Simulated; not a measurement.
# Sb3CuHf2, PBEsol: a self-consistent calculation at fixed positions

Program: an electronic-structure code (development build), plane waves with its own PAW datasets. The cell is strained, with displaced atoms. It was generated, and needn't be a real material.

## Input

Lengths are in Å, energies in eV and positions fractional. Keys for the starting density, mixing and convergence are left out.

```yaml
crystal:
  lattice:
    - [3.956306, -0.018389, -0.02023]
    - [-0.018389, 3.932367, -0.017529]
    - [-0.044338, -0.038417, 8.536362]
  atoms:
    - { symbol: Sb, position: [0.495564, 0.527025, 0.014051] }
    - { symbol: Cu, position: [0.024951, 0.030443, 0.998779] }
    - { symbol: Hf, position: [0.060543, 0.448292, 0.747641] }
    - { symbol: Hf, position: [0.486451, 0.056979, 0.283481] }
    - { symbol: Sb, position: [0.98881, 0.528058, 0.367057] }
    - { symbol: Sb, position: [0.468864, 0.98703, 0.626634] }
kpoints:
  mp_grid: { grid: [5, 5, 2], shift: [0.0, 0.0, 0.0] }
magnetization:
  spin_polarized: false
scf:
  occupations: { method: fermi_dirac }
  lower_state_search: "off"
hamiltonian:
  pseudopotentials: { kind: paw }
  xc: pbesol
basis:
  ecutwfc: 420
```

## Result

- Free energy: -57010.5992 eV per cell, -9501.7665 eV per atom (its zero depends on the PAW datasets)
- Energy extrapolated to zero smearing: -57010.5520 eV per cell
- Valence electrons: 116
- k-points at the start of the run: 26
- Spin: not polarised

Electrons near each atom are the smooth valence density's integral over a sphere (radii in Å: Sb 1.40, Cu 1.40, Hf 1.40). The spheres may overlap, only waves up to 11 Å⁻¹ are summed, and the values aren't ionic charges.

| Atom | Electrons |
|---|---|
| Sb 1 | 13.23 |
| Cu 2 | 18.50 |
| Hf 3 | 23.99 |
| Hf 4 | 24.00 |
| Sb 5 | 13.29 |
| Sb 6 | 13.32 |

Long-wave Fourier components of the smooth valence density, as its integral over the cell times exp(-iG·r), in electrons:

| h k l | d, Å | Re | Im |
|---|---|---|---|
| 0 0 1 | 8.536 | 7.60 | -0.91 |
| 0 0 2 | 4.268 | -13.7 | 6.16 |
| 1 0 0 | 3.956 | 3.89 | -13.4 |
| 0 1 0 | 3.932 | 5.15 | -12.0 |
| 1 0 -1 | 3.604 | 1.73 | -24.4 |
| 0 1 -1 | 3.584 | 1.05 | 18.6 |
| 1 0 1 | 3.575 | 16.8 | 21.6 |
| 0 1 1 | 3.559 | 1.96 | -21.7 |
| 1 0 -2 | 2.916 | 6.58 | -6.32 |
| 0 1 -2 | 2.905 | 6.17 | 17.8 |
| 1 0 2 | 2.886 | 2.76 | 16.5 |
| 0 1 2 | 2.879 | 9.67 | 1.01 |
| 0 0 3 | 2.845 | 46.0 | -4.32 |
| 1 -1 0 | 2.802 | -21.6 | 2.78 |

This state isn't known to be the ground state.
